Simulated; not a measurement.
# TmPb3, PBE: a self-consistent calculation at fixed positions

Program: an electronic-structure code (development build), plane waves with its own PAW datasets. The cell is strained, with displaced atoms. It was generated, and needn't be a real material.

## Input

Lengths are in Å, energies in eV and positions fractional. Keys for the starting density, mixing and convergence are left out.

```yaml
crystal:
  lattice:
    - [4.792404, -0.011156, -0.00431]
    - [-0.011156, 4.793999, -0.005016]
    - [-0.00431, -0.005016, 4.803178]
  atoms:
    - { symbol: Tm, position: [0.994695, 0.012136, 0.984128], spin: 2.0 }
    - { symbol: Pb, position: [0.983217, 0.536111, 0.50603] }
    - { symbol: Pb, position: [0.48997, 0.017979, 0.481069] }
    - { symbol: Pb, position: [0.514248, 0.485225, 0.015809] }
kpoints:
  mp_grid: { grid: [4, 4, 4], shift: [0.0, 0.0, 0.5] }
magnetization:
  spin_polarized: true
scf:
  occupations: { method: methfessel_paxton, width: 0.0172 }
hamiltonian:
  pseudopotentials: { kind: paw }
  xc: pbe
basis:
  ecutwfc: 420
```

## Result

- Free energy: -48631.8802 eV per cell, -12157.9701 eV per atom (its zero depends on the PAW datasets)
- Energy extrapolated to zero smearing: -48631.8803 eV per cell
- Valence electrons: 65
- k-points at the start of the run: 32
- Spin: collinear
- Total spin moment of the cell: about 1.1 μB

Electrons near each atom are the smooth valence density's integral over a sphere (radii in Å: Tm 1.40, Pb 1.40). The spheres may overlap, only waves up to 11 Å⁻¹ are summed, and the values aren't ionic charges. The spin moments are the program's own, from other spheres that don't overlap.

| Atom | Electrons | Spin moment, μB |
|---|---|---|
| Tm 1 | 20.87 | 1.21 |
| Pb 2 | 12.07 | -0.03 |
| Pb 3 | 12.06 | 0.00 |
| Pb 4 | 12.08 | -0.01 |

Long-wave Fourier components of the smooth valence density, as its integral over the cell times exp(-iG·r), in electrons:

| h k l | d, Å | Re | Im |
|---|---|---|---|
| 0 0 1 | 4.803 | 8.56 | 0.01 |
| 0 1 0 | 4.794 | 8.83 | -1.26 |
| 1 0 0 | 4.792 | 8.61 | 2.05 |
| 1 -1 0 | 3.397 | 8.69 | -3.91 |
| 0 1 -1 | 3.397 | 8.30 | -4.20 |
| 1 0 -1 | 3.396 | 8.37 | -2.86 |
| 0 1 1 | 3.389 | 8.03 | -1.80 |
| 1 0 1 | 3.389 | 8.21 | 4.76 |
| 1 1 0 | 3.381 | 8.39 | 0.75 |
| 1 -1 1 | 2.774 | 34.4 | 5.20 |
| 1 -1 -1 | 2.773 | 35.0 | 2.45 |
| 1 1 -1 | 2.768 | 35.2 | -3.15 |
| 1 1 1 | 2.761 | 35.2 | -0.41 |
| 0 0 2 | 2.402 | 30.1 | 2.47 |

This state isn't known to be the ground state. An open f shell has many self-consistent states, and a run often ends in a higher one.
